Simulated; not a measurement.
# LiSi3Pd, PBE with spin-orbit coupling: a self-consistent calculation at fixed positions

Program: an electronic-structure code (development build), plane waves with its own PAW datasets. The cell is strained, with displaced atoms. It was generated, and needn't be a real material.

## Input

Lengths are in Å, energies in eV and positions fractional. Keys for the starting density, mixing and convergence are left out.

```yaml
crystal:
  lattice:
    - [-0.000819, 4.139458, -0.000221]
    - [4.140413, -0.000819, -0.00124]
    - [2.071373, 2.0696, -5.263693]
  atoms:
    - { symbol: Li, position: [0.617299, 0.636482, 0.758732] }
    - { symbol: Si, position: [0.750364, 0.267196, 0.499543] }
    - { symbol: Si, position: [0.242148, 0.741323, 0.499924] }
    - { symbol: Pd, position: [0.032409, 0.990537, 0.982088] }
    - { symbol: Si, position: [0.424827, 0.391489, 0.201035] }
kpoints:
  mp_grid: { grid: [5, 5, 4], shift: [0.0, 0.0, 0.5] }
magnetization:
  noncollinear: true
  spin_orbit: true
scf:
  occupations: { method: gaussian, width: 0.2227 }
hamiltonian:
  pseudopotentials: { kind: paw_fr }
  xc: pbe
basis:
  ecutwfc: 420
```

## Result

- Free energy: -9084.9875 eV per cell, -1816.9975 eV per atom (its zero depends on the PAW datasets)
- Energy extrapolated to zero smearing: -9084.9482 eV per cell
- Valence electrons: 33
- k-points at the start of the run: 50
- Spin: spinor wavefunctions, with every site's spin moment under 0.01 μB

Electrons near each atom are the smooth valence density's integral over a sphere (radii in Å: Li 1.40, Si 1.40, Pd 1.40). The spheres may overlap, only waves up to 11 Å⁻¹ are summed, and the values aren't ionic charges.

| Atom | Electrons |
|---|---|
| Li 1 | 3.20 |
| Si 2 | 3.07 |
| Si 3 | 3.06 |
| Pd 4 | 16.92 |
| Si 5 | 3.16 |

Long-wave Fourier components of the smooth valence density, as its integral over the cell times exp(-iG·r), in electrons:

| h k l | d, Å | Re | Im |
|---|---|---|---|
| 0 0 1 | 5.263 | 11.1 | 1.72 |
| 0 1 1 | 3.854 | 10.5 | 2.01 |
| 1 0 1 | 3.852 | 10.7 | -1.48 |
| 0 1 0 | 3.852 | 10.5 | 1.32 |
| 1 0 0 | 3.852 | 10.3 | -2.14 |
| 1 -1 0 | 2.928 | 11.9 | -3.07 |
| 1 1 1 | 2.927 | 12.4 | -0.62 |
| 0 1 2 | 2.678 | 11.2 | 2.20 |
| 1 0 2 | 2.677 | 12.1 | -0.51 |
| 1 0 -1 | 2.676 | 11.2 | -2.63 |
| 0 1 -1 | 2.676 | 12.2 | 0.04 |
| 0 0 2 | 2.631 | 9.19 | 2.20 |
| 1 -1 -1 | 2.559 | 11.0 | -4.85 |
| 1 1 2 | 2.558 | 11.4 | 1.98 |

This state isn't known to be the ground state.
